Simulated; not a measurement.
# HgCe, r2SCANh: a self-consistent calculation at fixed positions

Program: an electronic-structure code (development build), plane waves with its own PAW datasets. The cell is a known structure type with other elements put in, at an estimated volume. It was generated, and needn't be a real material.

## Input

Lengths are in Å, energies in eV and positions fractional. Keys for the starting density, mixing and convergence are left out.

```yaml
crystal:
  lattice:
    - [3.84989773, 0.0, 0.0]
    - [0.0, 3.84989773, 0.0]
    - [0.0, 0.0, 3.84989773]
  atoms:
    - { symbol: Hg, position: [0.0, 0.0, 0.0], spin: 0.0 }
    - { symbol: Ce, position: [0.5, 0.5, 0.5], spin: 1.0 }
kpoints:
  mp_grid: { grid: [3, 3, 3], shift: [0, 0, 0] }
magnetization:
  spin_polarized: true
scf:
  occupations: { method: fermi_dirac }
hamiltonian:
  pseudopotentials: { kind: paw }
  xc: r2scanh
basis:
  ecutwfc: 500
```

## Result

The hybrid ran on the mesh above. Its free energy and density were then corrected to a 5×5×5 mesh, by adding the change that an r2SCAN run showed between the two meshes.

- Free energy: -20417.1384 eV per cell, -10208.5692 eV per atom (its zero depends on the PAW datasets)
- Valence electrons: 32
- Spin: collinear
- Total spin moment of the cell: about 1.6 μB

Electrons near each atom are the smooth valence density's integral over a sphere (radii in Å: Hg 1.40, Ce 1.40). The spheres may overlap, only waves up to 11 Å⁻¹ are summed, and the values aren't ionic charges. The spin moments are the program's own, from other spheres that don't overlap.

| Atom | Electrons | Spin moment, μB |
|---|---|---|
| Hg 1 | 18.69 | 0.02 |
| Ce 2 | 9.26 | 1.21 |

Long-wave Fourier components of the smooth valence density, as its integral over the cell times exp(-iG·r), in electrons:

| h k l | d, Å | Re | Im |
|---|---|---|---|
| 0 0 1 | 3.850 | 8.50 | 0.00 |
| 0 1 0 | 3.850 | 8.50 | 0.00 |
| 1 0 0 | 3.850 | 8.50 | 0.00 |
| 0 1 1 | 2.722 | 15.2 | 0.00 |
| 0 1 -1 | 2.722 | 15.2 | 0.00 |
| 1 0 1 | 2.722 | 15.2 | 0.00 |
| 1 0 -1 | 2.722 | 15.2 | 0.00 |
| 1 1 0 | 2.722 | 15.2 | 0.00 |
| 1 -1 0 | 2.722 | 15.2 | 0.00 |
| 1 1 1 | 2.223 | 6.59 | 0.00 |
| 1 1 -1 | 2.223 | 6.62 | 0.00 |
| 1 -1 1 | 2.223 | 6.62 | 0.00 |
| 1 -1 -1 | 2.223 | 6.62 | 0.00 |
| 0 0 2 | 1.925 | 8.60 | 0.00 |

This state isn't known to be the ground state. A hybrid can settle in a wrong state on a partly filled d or f shell, so these values are doubtful.
